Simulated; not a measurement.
# Ca2CN4, a composed functional: a self-consistent calculation at fixed positions

Program: an electronic-structure code (development build), plane waves with its own PAW datasets. The cell is a crystal's, with a point defect. It was generated, and needn't be a real material.

## Input

Lengths are in Å, energies in eV and positions fractional. Keys for the starting density, mixing and convergence are left out.

```yaml
crystal:
  lattice:
    - [2.867414, -5.037614, -3.228285]
    - [0.003373, 1.999592, -3.127391]
    - [3.637898, 3.490405, 0.027042]
  atoms:
    - { symbol: Ca, position: [0.982849, 0.972205, 0.005492] }
    - { symbol: Ca, position: [0.487968, 0.501972, 0.005501] }
    - { symbol: C, position: [0.242982, 0.25848, 0.484269] }
    - { symbol: "N", position: [0.189219, 0.435963, 0.086114] }
    - { symbol: "N", position: [0.699976, 0.946553, 0.130043] }
    - { symbol: "N", position: [0.31265, 0.044509, 0.905495] }
    - { symbol: "N", position: [0.796131, 0.532766, 0.907591] }
kpoints:
  mp_grid: { grid: [3, 5, 4], shift: [0.5, 0.5, 0.5] }
magnetization:
  spin_polarized: false
scf:
  occupations: { method: cold, width: 0.1191 }
  lower_state_search: "off"
hamiltonian:
  pseudopotentials: { kind: paw }
  xc: { exchange: { rpbe: 0.23, pbe: 0.77 }, correlation: pbe }
basis:
  ecutwfc: 420
```

## Result

- Free energy: -5411.3570 eV per cell, -773.0510 eV per atom (its zero depends on the PAW datasets)
- Energy extrapolated to zero smearing: -5411.3607 eV per cell
- Valence electrons: 44
- k-points at the start of the run: 30
- Spin: not polarised

Electrons near each atom are the smooth valence density's integral over a sphere (radii in Å: Ca 1.40, C 1.06, N 1.02). The spheres may overlap, only waves up to 11 Å⁻¹ are summed, and the values aren't ionic charges.

| Atom | Electrons |
|---|---|
| Ca 1 | 9.03 |
| Ca 2 | 9.10 |
| C 3 | 3.17 |
| N 4 | 4.57 |
| N 5 | 4.46 |
| N 6 | 4.53 |
| N 7 | 4.49 |

Long-wave Fourier components of the smooth valence density, as its integral over the cell times exp(-iG·r), in electrons:

| h k l | d, Å | Re | Im |
|---|---|---|---|
| 1 0 0 | 6.452 | -0.03 | -2.86 |
| 0 0 1 | 4.556 | 25.6 | -1.39 |
| 1 0 -1 | 4.214 | -0.63 | 2.89 |
| 0 1 1 | 3.439 | -0.49 | 2.17 |
| 0 1 0 | 3.436 | -0.24 | -1.72 |
| 1 0 1 | 3.370 | 0.49 | 2.03 |
| 2 0 0 | 3.226 | -1.37 | 1.91 |
| 1 1 0 | 3.152 | 0.78 | 1.48 |
| 1 -1 -1 | 3.150 | 0.74 | 0.57 |
| 2 0 -1 | 2.981 | 9.92 | 2.27 |
| 1 1 1 | 2.932 | 12.9 | 1.59 |
| 1 -1 0 | 2.926 | 12.7 | 0.34 |
| 2 1 0 | 2.464 | -0.20 | 3.26 |
| 2 -1 -1 | 2.462 | 0.83 | 0.88 |

This state isn't known to be the ground state.
